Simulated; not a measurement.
# Ir4V4, PBE: a self-consistent calculation at fixed positions

Program: an electronic-structure code (development build), plane waves with its own PAW datasets. The cell is strained, with displaced atoms. It was generated, and needn't be a real material.

## Input

Lengths are in Å, energies in eV and positions fractional. Keys for the starting density, mixing and convergence are left out.

```yaml
crystal:
  lattice:
    - [3.080555, 3.467412, 0.05362]
    - [2.918164, -3.328216, 0.01136]
    - [-0.062747, -0.034978, -5.61999]
  atoms:
    - { symbol: Ir, position: [0.223623, 0.78503, 0.244442] }
    - { symbol: Ir, position: [0.225001, 0.734622, 0.743323] }
    - { symbol: Ir, position: [0.772383, 0.233096, 0.246932] }
    - { symbol: Ir, position: [0.760466, 0.223679, 0.759796] }
    - { symbol: V, position: [0.280891, 0.281138, 0.001012] }
    - { symbol: V, position: [0.272158, 0.265366, 0.501181] }
    - { symbol: V, position: [0.721653, 0.723989, 0.005012] }
    - { symbol: V, position: [0.71523, 0.750633, 0.504662] }
kpoints:
  mp_grid: { grid: [4, 4, 3], shift: [0.0, 0.5, 0.0] }
magnetization:
  spin_polarized: false
scf:
  occupations: { method: fermi_dirac }
  lower_state_search: "off"
hamiltonian:
  pseudopotentials: { kind: paw }
  xc: pbe
basis:
  ecutwfc: 420
```

## Result

- Free energy: -59394.1990 eV per cell, -7424.2749 eV per atom (its zero depends on the PAW datasets)
- Energy extrapolated to zero smearing: -59394.0473 eV per cell
- Valence electrons: 120
- k-points at the start of the run: 24
- Spin: not polarised

Electrons near each atom are the smooth valence density's integral over a sphere (radii in Å: Ir 1.40, V 1.40). The spheres may overlap, only waves up to 11 Å⁻¹ are summed, and the values aren't ionic charges.

| Atom | Electrons |
|---|---|
| Ir 1 | 16.11 |
| Ir 2 | 16.12 |
| Ir 3 | 16.11 |
| Ir 4 | 16.12 |
| V 5 | 12.51 |
| V 6 | 12.45 |
| V 7 | 12.50 |
| V 8 | 12.44 |

Long-wave Fourier components of the smooth valence density, as its integral over the cell times exp(-iG·r), in electrons:

| h k l | d, Å | Re | Im |
|---|---|---|---|
| 0 0 1 | 5.619 | 1.07 | -0.05 |
| 1 0 0 | 4.601 | -0.65 | 0.07 |
| 0 1 0 | 4.392 | 0.43 | -0.02 |
| 1 0 -1 | 3.603 | -0.06 | 2.16 |
| 1 0 1 | 3.518 | -0.10 | 0.20 |
| 0 1 -1 | 3.474 | -1.88 | 1.87 |
| 0 1 1 | 3.446 | -2.46 | -3.82 |
| 1 -1 0 | 3.395 | -6.79 | 2.20 |
| 1 1 0 | 2.996 | 7.62 | 3.19 |
| 1 -1 -1 | 2.921 | 2.54 | -0.53 |
| 1 -1 1 | 2.891 | -3.36 | -1.95 |
| 0 0 2 | 2.809 | -5.39 | -1.85 |
| 1 1 -1 | 2.668 | 5.20 | 0.44 |
| 1 1 1 | 2.620 | -2.54 | -0.19 |

This state isn't known to be the ground state.
